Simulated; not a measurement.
# Pd6LuB2Er, PBE: a self-consistent calculation at fixed positions

Program: an electronic-structure code (development build), plane waves with its own PAW datasets. The cell is a stack of two films. It was generated, and needn't be a real material.

## Input

Lengths are in Å, energies in eV and positions fractional. Keys for the starting density, mixing and convergence are left out.

```yaml
crystal:
  lattice:
    - [4.054997, 0.048076, -0.024924]
    - [-0.048076, -4.097341, 0.01401]
    - [-0.053683, -0.030176, 9.071842]
  atoms:
    - { symbol: Pd, position: [0.230501, 0.581275, 0.109424] }
    - { symbol: Pd, position: [0.765129, 0.557495, 0.338598] }
    - { symbol: Pd, position: [0.745157, 0.090763, 0.108189] }
    - { symbol: Lu, position: [0.257617, 0.07262, 0.339584] }
    - { symbol: B, position: [0.768141, 0.593959, 0.104252] }
    - { symbol: Pd, position: [0.937428, 0.226527, 0.833304] }
    - { symbol: Pd, position: [0.434624, 0.216757, 0.606332] }
    - { symbol: Pd, position: [0.420501, 0.750542, 0.827234] }
    - { symbol: Er, position: [0.891505, 0.75735, 0.6119] }
    - { symbol: B, position: [0.398854, 0.288302, 0.813374] }
kpoints:
  mp_grid: { grid: [5, 5, 2], shift: [0.5, 0.5, 0.0] }
magnetization:
  spin_polarized: false
scf:
  occupations: { method: fermi_dirac }
hamiltonian:
  pseudopotentials: { kind: paw }
  xc: pbe
basis:
  ecutwfc: 420
```

## Result

- Free energy: -68969.1648 eV per cell, -6896.9165 eV per atom (its zero depends on the PAW datasets)
- Energy extrapolated to zero smearing: -68968.8374 eV per cell
- Valence electrons: 161
- k-points at the start of the run: 26
- Spin: not polarised

Electrons near each atom are the smooth valence density's integral over a sphere (radii in Å: Pd 1.40, Lu 1.40, B 1.15, Er 1.40). The spheres may overlap, only waves up to 11 Å⁻¹ are summed, and the values aren't ionic charges.

| Atom | Electrons |
|---|---|
| Pd 1 | 17.67 |
| Pd 2 | 17.53 |
| Pd 3 | 17.62 |
| Lu 4 | 23.03 |
| B 5 | 3.38 |
| Pd 6 | 17.68 |
| Pd 7 | 17.75 |
| Pd 8 | 17.69 |
| Er 9 | 20.28 |
| B 10 | 3.67 |

Long-wave Fourier components of the smooth valence density, as its integral over the cell times exp(-iG·r), in electrons:

| h k l | d, Å | Re | Im |
|---|---|---|---|
| 0 0 1 | 9.071 | -4.72 | -1.37 |
| 0 0 2 | 4.536 | -19.7 | -4.56 |
| 0 1 0 | 4.096 | 8.03 | -1.81 |
| 1 0 0 | 4.054 | 1.45 | -1.18 |
| 0 1 1 | 3.743 | -10.1 | -0.10 |
| 0 1 -1 | 3.724 | -1.69 | -1.94 |
| 1 0 -1 | 3.718 | 5.99 | 1.70 |
| 1 0 1 | 3.685 | -3.87 | -1.47 |
| 0 1 2 | 3.050 | 5.89 | 5.01 |
| 1 0 -2 | 3.041 | -11.7 | 6.37 |
| 0 1 -2 | 3.030 | -9.90 | -2.51 |
| 0 0 3 | 3.024 | 5.22 | -3.92 |
| 1 0 2 | 3.005 | 12.8 | 3.12 |
| 1 -1 0 | 2.916 | 1.72 | -10.7 |

This state isn't known to be the ground state.
